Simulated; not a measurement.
# O2C5BH9, PBE: a self-consistent calculation at fixed positions

Program: an electronic-structure code (development build), plane waves with its own PAW datasets. The system is an isolated atom, molecule or cluster in a periodic box.

## Input

Lengths are in Å, energies in eV and positions fractional. Keys for the starting density, mixing and convergence are left out.

```yaml
crystal:
  lattice:
    - [17.231689, 0.0, 0.0]
    - [0.0, 18.204098, 0.0]
    - [0.0, 0.0, 15.176422]
  atoms:
    - { symbol: O, position: [0.652406267, 0.632554415, 0.430791469] }
    - { symbol: C, position: [0.57098184, 0.632064603, 0.441396222] }
    - { symbol: C, position: [0.537955069, 0.570102801, 0.468803699] }
    - { symbol: C, position: [0.502435019, 0.50976839, 0.492887473] }
    - { symbol: O, position: [0.537914136, 0.441191149, 0.479861723] }
    - { symbol: C, position: [0.530501499, 0.397913444, 0.558826776] }
    - { symbol: B, position: [0.445248991, 0.36219216, 0.562700873] }
    - { symbol: C, position: [0.380851772, 0.387428047, 0.494325987] }
    - { symbol: H, position: [0.662395905, 0.59528396, 0.38332413] }
    - { symbol: H, position: [0.539872882, 0.680429724, 0.432616519] }
    - { symbol: H, position: [0.445472384, 0.511116547, 0.522167267] }
    - { symbol: H, position: [0.572630775, 0.355368237, 0.558658736] }
    - { symbol: H, position: [0.539758125, 0.432169228, 0.61667587] }
    - { symbol: H, position: [0.430755004, 0.319570276, 0.614866715] }
    - { symbol: H, position: [0.408027688, 0.398407555, 0.430590894] }
    - { symbol: H, position: [0.352137387, 0.436771331, 0.515438291] }
    - { symbol: H, position: [0.337604095, 0.343422974, 0.485853581] }
kpoints:
  mp_grid: { grid: [1, 1, 1], shift: [0.0, 0.0, 0.0] }
magnetization:
  spin_polarized: false
scf:
  occupations: { method: fermi_dirac, width: 0.016 }
  lower_state_search: "off"
hamiltonian:
  pseudopotentials: { kind: paw }
  xc: pbe
basis:
  ecutwfc: 420
```

## Result

- Free energy: -2682.9907 eV per cell, -157.8230 eV per atom (its zero depends on the PAW datasets)
- Energy extrapolated to zero smearing: -2682.9907 eV per cell
- Valence electrons: 44
- k-points at the start of the run: 1
- Spin: not polarised

Electrons near each atom are the smooth valence density's integral over a sphere (radii in Å: O 0.95, C 1.06, B 1.15, H 0.66). The spheres may overlap, only waves up to 11 Å⁻¹ are summed, and the values aren't ionic charges.

| Atom | Electrons |
|---|---|
| O 1 | 5.90 |
| C 2 | 4.78 |
| C 3 | 4.63 |
| C 4 | 4.82 |
| O 5 | 5.94 |
| C 6 | 4.71 |
| B 7 | 3.43 |
| C 8 | 4.59 |
| H 9 | 0.95 |
| H 10 | 0.93 |
| H 11 | 0.88 |
| H 12 | 0.91 |
| H 13 | 0.87 |
| H 14 | 0.85 |
| H 15 | 0.86 |
| H 16 | 0.88 |
| H 17 | 0.86 |

Long-wave Fourier components of the smooth valence density, as its integral over the cell times exp(-iG·r), in electrons:

| h k l | d, Å | Re | Im |
|---|---|---|---|
| 0 1 0 | 18.204 | -34.1 | -2.38 |
| 1 0 0 | 17.232 | -37.0 | 4.94 |
| 0 0 1 | 15.176 | -40.7 | -2.88 |
| 1 1 0 | 12.514 | 20.5 | -0.58 |
| 1 -1 0 | 12.514 | 37.8 | -6.83 |
| 0 1 1 | 11.657 | 37.8 | 4.58 |
| 0 1 -1 | 11.657 | 25.8 | 0.14 |
| 1 0 1 | 11.389 | 37.7 | -2.77 |
| 1 0 -1 | 11.389 | 31.0 | -5.64 |
| 1 1 1 | 9.655 | -26.4 | 1.36 |
| 1 1 -1 | 9.655 | -12.4 | -0.88 |
| 1 -1 1 | 9.655 | -32.5 | 2.51 |
| 1 -1 -1 | 9.655 | -37.7 | 9.59 |
| 0 2 0 | 9.102 | 11.7 | 4.17 |

This state isn't known to be the ground state.
